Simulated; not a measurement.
# Na4Mg2Si2, r2SCAN0: a self-consistent calculation at fixed positions

Program: an electronic-structure code (development build), plane waves with its own PAW datasets. The cell is a known structure type with other elements put in, then strained and with its atoms displaced. It was generated, and needn't be a real material.

## Input

Lengths are in Å, energies in eV and positions fractional. Keys for the starting density, mixing and convergence are left out.

```yaml
crystal:
  lattice:
    - [4.630479, -0.013299, 0.06159]
    - [-2.326756, 4.048081, -0.038926]
    - [0.12259, -0.018686, 9.393145]
  atoms:
    - { symbol: Na, position: [0.33275, 0.674345, 0.578744] }
    - { symbol: Na, position: [0.672965, 0.330837, 0.092089] }
    - { symbol: Na, position: [0.332577, 0.682915, 0.92068] }
    - { symbol: Na, position: [0.656153, 0.335226, 0.421132] }
    - { symbol: Mg, position: [0.001365, 0.996288, 0.251245] }
    - { symbol: Mg, position: [0.992125, 0.979105, 0.751583] }
    - { symbol: Si, position: [0.328421, 0.671892, 0.247491] }
    - { symbol: Si, position: [0.679301, 0.353136, 0.750218] }
kpoints:
  mp_grid: { grid: [3, 3, 1], shift: [0, 0, 0] }
magnetization:
  spin_polarized: false
scf:
  occupations: { method: fermi_dirac }
hamiltonian:
  pseudopotentials: { kind: paw }
  xc: r2scan0
basis:
  ecutwfc: 500
```

## Result

The hybrid ran on the mesh above. Its free energy and density were then corrected to a 5×5×2 mesh, by adding the change that an r2SCAN run showed between the two meshes.

- Free energy: -11083.9645 eV per cell, -1385.4956 eV per atom (its zero depends on the PAW datasets)
- Valence electrons: 64
- k-points at the start of the run: 5
- Spin: not polarised

Electrons near each atom are the smooth valence density's integral over a sphere (radii in Å: Na 1.40, Mg 1.40, Si 1.40). The spheres may overlap, only waves up to 11 Å⁻¹ are summed, and the values aren't ionic charges.

| Atom | Electrons |
|---|---|
| Na 1 | 8.33 |
| Na 2 | 8.35 |
| Na 3 | 8.33 |
| Na 4 | 8.33 |
| Mg 5 | 8.97 |
| Mg 6 | 8.98 |
| Si 7 | 3.25 |
| Si 8 | 3.24 |

Long-wave Fourier components of the smooth valence density, as its integral over the cell times exp(-iG·r), in electrons:

| h k l | d, Å | Re | Im |
|---|---|---|---|
| 0 0 1 | 9.391 | -0.29 | -0.57 |
| 0 0 2 | 4.695 | -6.43 | -0.36 |
| 0 1 0 | 4.041 | -0.41 | 1.92 |
| 1 -1 0 | 4.027 | -2.04 | -1.70 |
| 1 0 0 | 4.007 | -1.03 | 0.22 |
| 1 -1 1 | 3.735 | -9.21 | 0.40 |
| 0 1 -1 | 3.717 | 10.8 | 0.00 |
| 1 0 1 | 3.714 | 9.19 | 0.47 |
| 0 1 1 | 3.707 | -9.59 | 0.70 |
| 1 -1 -1 | 3.668 | 7.59 | 0.56 |
| 1 0 -1 | 3.658 | -7.80 | -0.35 |
| 0 0 3 | 3.130 | -1.85 | 0.08 |
| 1 -1 2 | 3.095 | -20.3 | 2.28 |
| 1 0 2 | 3.080 | -19.5 | -1.24 |

This state isn't known to be the ground state.
